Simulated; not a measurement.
# Pd4Bi4Te4, r2SCAN: a self-consistent calculation at fixed positions

Program: an electronic-structure code (development build), plane waves with its own PAW datasets. The cell is a known structure type with other elements put in, at an estimated volume. It was generated, and needn't be a real material.

## Input

Lengths are in Å, energies in eV and positions fractional. Keys for the starting density, mixing and convergence are left out.

```yaml
crystal:
  lattice:
    - [6.56779107, 0.0, 0.0]
    - [0.0, 6.56779107, 0.0]
    - [0.0, 0.0, 6.56779107]
  atoms:
    - { symbol: Pd, position: [0.99802, 0.99802, 0.99802] }
    - { symbol: Pd, position: [0.50198, 0.00198, 0.49802] }
    - { symbol: Pd, position: [0.49802, 0.50198, 0.00198] }
    - { symbol: Pd, position: [0.00198, 0.49802, 0.50198] }
    - { symbol: Bi, position: [0.62709, 0.62709, 0.62709] }
    - { symbol: Bi, position: [0.87291, 0.37291, 0.12709] }
    - { symbol: Bi, position: [0.12709, 0.87291, 0.37291] }
    - { symbol: Bi, position: [0.37291, 0.12709, 0.87291] }
    - { symbol: Te, position: [0.37278, 0.37278, 0.37278] }
    - { symbol: Te, position: [0.12722, 0.62722, 0.87278] }
    - { symbol: Te, position: [0.87278, 0.12722, 0.62722] }
    - { symbol: Te, position: [0.62722, 0.87278, 0.12722] }
kpoints:
  mp_grid: { grid: [3, 3, 3], shift: [0.5, 0.5, 0.5] }
magnetization:
  spin_polarized: false
scf:
  occupations: { method: fermi_dirac }
  lower_state_search: "off"
hamiltonian:
  pseudopotentials: { kind: paw }
  xc: r2scan
basis:
  ecutwfc: 500
```

## Result

- Free energy: -105570.3089 eV per cell, -8797.5257 eV per atom (its zero depends on the PAW datasets)
- Energy extrapolated to zero smearing: -105570.2003 eV per cell
- Valence electrons: 196
- k-points at the start of the run: 4
- Spin: not polarised

Electrons near each atom are the smooth valence density's integral over a sphere (radii in Å: Pd 1.40, Bi 1.40, Te 1.40). The spheres may overlap, only waves up to 11 Å⁻¹ are summed, and the values aren't ionic charges.

| Atom | Electrons |
|---|---|
| Pd 1 | 17.48 |
| Pd 2 | 17.48 |
| Pd 3 | 17.48 |
| Pd 4 | 17.48 |
| Bi 5 | 12.88 |
| Bi 6 | 12.88 |
| Bi 7 | 12.88 |
| Bi 8 | 12.88 |
| Te 9 | 14.20 |
| Te 10 | 14.20 |
| Te 11 | 14.20 |
| Te 12 | 14.20 |

Long-wave Fourier components of the smooth valence density, as its integral over the cell times exp(-iG·r), in electrons:

| h k l | d, Å | Re | Im |
|---|---|---|---|
| 0 1 1 | 4.644 | 0.00 | 3.41 |
| 0 1 -1 | 4.644 | 0.00 | 3.41 |
| 1 0 1 | 4.644 | 0.00 | 3.41 |
| 1 0 -1 | 4.644 | 0.00 | -3.41 |
| 1 1 0 | 4.644 | 0.00 | 3.41 |
| 1 -1 0 | 4.644 | 0.00 | 3.41 |
| 1 1 1 | 3.792 | 26.1 | 2.19 |
| 1 1 -1 | 3.792 | 26.1 | -2.19 |
| 1 -1 1 | 3.792 | 26.1 | -2.19 |
| 1 -1 -1 | 3.792 | 26.1 | 2.19 |
| 0 0 2 | 3.284 | 47.9 | 0.00 |
| 0 2 0 | 3.284 | 47.9 | 0.00 |
| 2 0 0 | 3.284 | 47.9 | 0.00 |
| 0 1 2 | 2.937 | 0.00 | -3.16 |

This state isn't known to be the ground state.
